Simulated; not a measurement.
# Fe2Rb2S3, r2SCAN: a self-consistent calculation at fixed positions

Program: an electronic-structure code (development build), plane waves with its own PAW datasets. The cell is a crystal's, with a point defect. It was generated, and needn't be a real material.

## Input

Lengths are in Å, energies in eV and positions fractional. Keys for the starting density, mixing and convergence are left out.

```yaml
crystal:
  lattice:
    - [3.640349, 5.877741, 0.026373]
    - [3.66979, -5.895876, -0.014167]
    - [2.053332, -0.022548, -5.100498]
  atoms:
    - { symbol: Fe, position: [0.992539, 0.940851, 0.782419] }
    - { symbol: Fe, position: [0.02178, 0.993594, 0.270885] }
    - { symbol: Rb, position: [0.351208, 0.671184, 0.720287] }
    - { symbol: Rb, position: [0.683663, 0.304888, 0.344334] }
    - { symbol: S, position: [0.258129, 0.091588, 0.924937] }
    - { symbol: S, position: [0.651315, 0.88708, 0.099219] }
    - { symbol: S, position: [0.078125, 0.298857, 0.370228] }
kpoints:
  mp_grid: { grid: [3, 3, 4], shift: [0.5, 0.0, 0.0] }
magnetization:
  spin_polarized: false
scf:
  occupations: { method: fermi_dirac }
  lower_state_search: "off"
hamiltonian:
  pseudopotentials: { kind: paw }
  xc: r2scan
basis:
  ecutwfc: 500
```

## Result

- Free energy: -18244.9180 eV per cell, -2606.4169 eV per atom (its zero depends on the PAW datasets)
- Energy extrapolated to zero smearing: -18244.7567 eV per cell
- Valence electrons: 68
- k-points at the start of the run: 19
- Spin: not polarised

Electrons near each atom are the smooth valence density's integral over a sphere (radii in Å: Fe 1.40, Rb 1.40, S 1.32). The spheres may overlap, only waves up to 11 Å⁻¹ are summed, and the values aren't ionic charges.

| Atom | Electrons |
|---|---|
| Fe 1 | 15.53 |
| Fe 2 | 15.82 |
| Rb 3 | 7.46 |
| Rb 4 | 7.49 |
| S 5 | 5.64 |
| S 6 | 5.15 |
| S 7 | 5.29 |

Long-wave Fourier components of the smooth valence density, as its integral over the cell times exp(-iG·r), in electrons:

| h k l | d, Å | Re | Im |
|---|---|---|---|
| 1 -1 0 | 5.887 | 23.7 | 0.03 |
| 0 1 0 | 5.884 | 28.7 | 1.22 |
| 1 0 0 | 5.874 | 22.9 | -3.76 |
| 0 0 1 | 5.104 | 0.78 | -3.26 |
| 0 1 1 | 4.685 | -5.48 | 4.77 |
| 1 0 1 | 4.656 | 7.79 | -4.28 |
| 1 -1 -1 | 3.869 | 4.73 | -2.09 |
| 1 -1 1 | 3.843 | 5.02 | -1.11 |
| 1 1 1 | 3.486 | -10.8 | 3.25 |
| 1 -2 0 | 3.400 | 32.2 | -12.5 |
| 2 -1 0 | 3.394 | 28.6 | -10.6 |
| 1 1 0 | 3.393 | 25.7 | -0.70 |
| 1 0 -1 | 3.359 | -8.11 | 1.07 |
| 0 1 -1 | 3.353 | 18.8 | 6.00 |

This state isn't known to be the ground state.
